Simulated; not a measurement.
# Y3Ga4, PBE: a self-consistent calculation at fixed positions

Program: an electronic-structure code (development build), plane waves with its own PAW datasets. The cell is a known structure type with other elements put in, then strained and with its atoms displaced. It was generated, and needn't be a real material.

## Input

Lengths are in Å, energies in eV and positions fractional. Keys for the starting density, mixing and convergence are left out.

```yaml
crystal:
  lattice:
    - [-3.656279, 3.398309, 2.79201]
    - [3.607375, -3.577677, 2.951688]
    - [3.534494, 3.455892, -3.011543]
  atoms:
    - { symbol: "Y", position: [0.006164, 0.999203, 0.990744] }
    - { symbol: Ga, position: [0.311387, 0.324454, 0.622364] }
    - { symbol: Ga, position: [0.311315, 0.67613, 0.020774] }
    - { symbol: Ga, position: [0.736051, 0.725677, 0.411604] }
    - { symbol: Ga, position: [0.702001, 0.3089, 0.990617] }
    - { symbol: "Y", position: [0.754408, 0.261318, 0.495473] }
    - { symbol: "Y", position: [0.268706, 0.747738, 0.501488] }
kpoints:
  mp_grid: { grid: [4, 4, 4], shift: [0.5, 0.5, 0.0] }
magnetization:
  spin_polarized: false
scf:
  occupations: { method: fermi_dirac }
  lower_state_search: "off"
hamiltonian:
  pseudopotentials: { kind: paw }
  xc: pbe
basis:
  ecutwfc: 420
```

## Result

- Free energy: -26680.8752 eV per cell, -3811.5536 eV per atom (its zero depends on the PAW datasets)
- Energy extrapolated to zero smearing: -26680.7910 eV per cell
- Valence electrons: 85
- k-points at the start of the run: 32
- Spin: not polarised

Electrons near each atom are the smooth valence density's integral over a sphere (radii in Å: Y 1.40, Ga 1.40). The spheres may overlap, only waves up to 11 Å⁻¹ are summed, and the values aren't ionic charges.

| Atom | Electrons |
|---|---|
| Y 1 | 8.86 |
| Ga 2 | 12.16 |
| Ga 3 | 12.19 |
| Ga 4 | 12.18 |
| Ga 5 | 12.15 |
| Y 6 | 9.14 |
| Y 7 | 9.18 |

Long-wave Fourier components of the smooth valence density, as its integral over the cell times exp(-iG·r), in electrons:

| h k l | d, Å | Re | Im |
|---|---|---|---|
| 1 -1 0 | 5.029 | -2.00 | 2.02 |
| 0 0 1 | 4.853 | -3.45 | 1.40 |
| 0 1 -1 | 4.539 | -9.60 | -0.97 |
| 1 0 -1 | 4.511 | -6.37 | -0.36 |
| 0 1 0 | 4.430 | -8.42 | 0.69 |
| 1 0 0 | 4.263 | -5.46 | 0.82 |
| 1 -1 -1 | 3.569 | -11.5 | -2.22 |
| 1 -1 1 | 3.420 | -10.8 | 2.87 |
| 1 1 -1 | 2.867 | 30.0 | -2.15 |
| 1 -2 0 | 2.818 | 15.6 | -3.53 |
| 1 -2 1 | 2.806 | 15.1 | -3.10 |
| 1 0 -2 | 2.793 | 17.4 | 0.17 |
| 2 -1 -1 | 2.786 | 10.0 | -1.62 |
| 0 1 -2 | 2.763 | 8.74 | -0.82 |

This state isn't known to be the ground state.
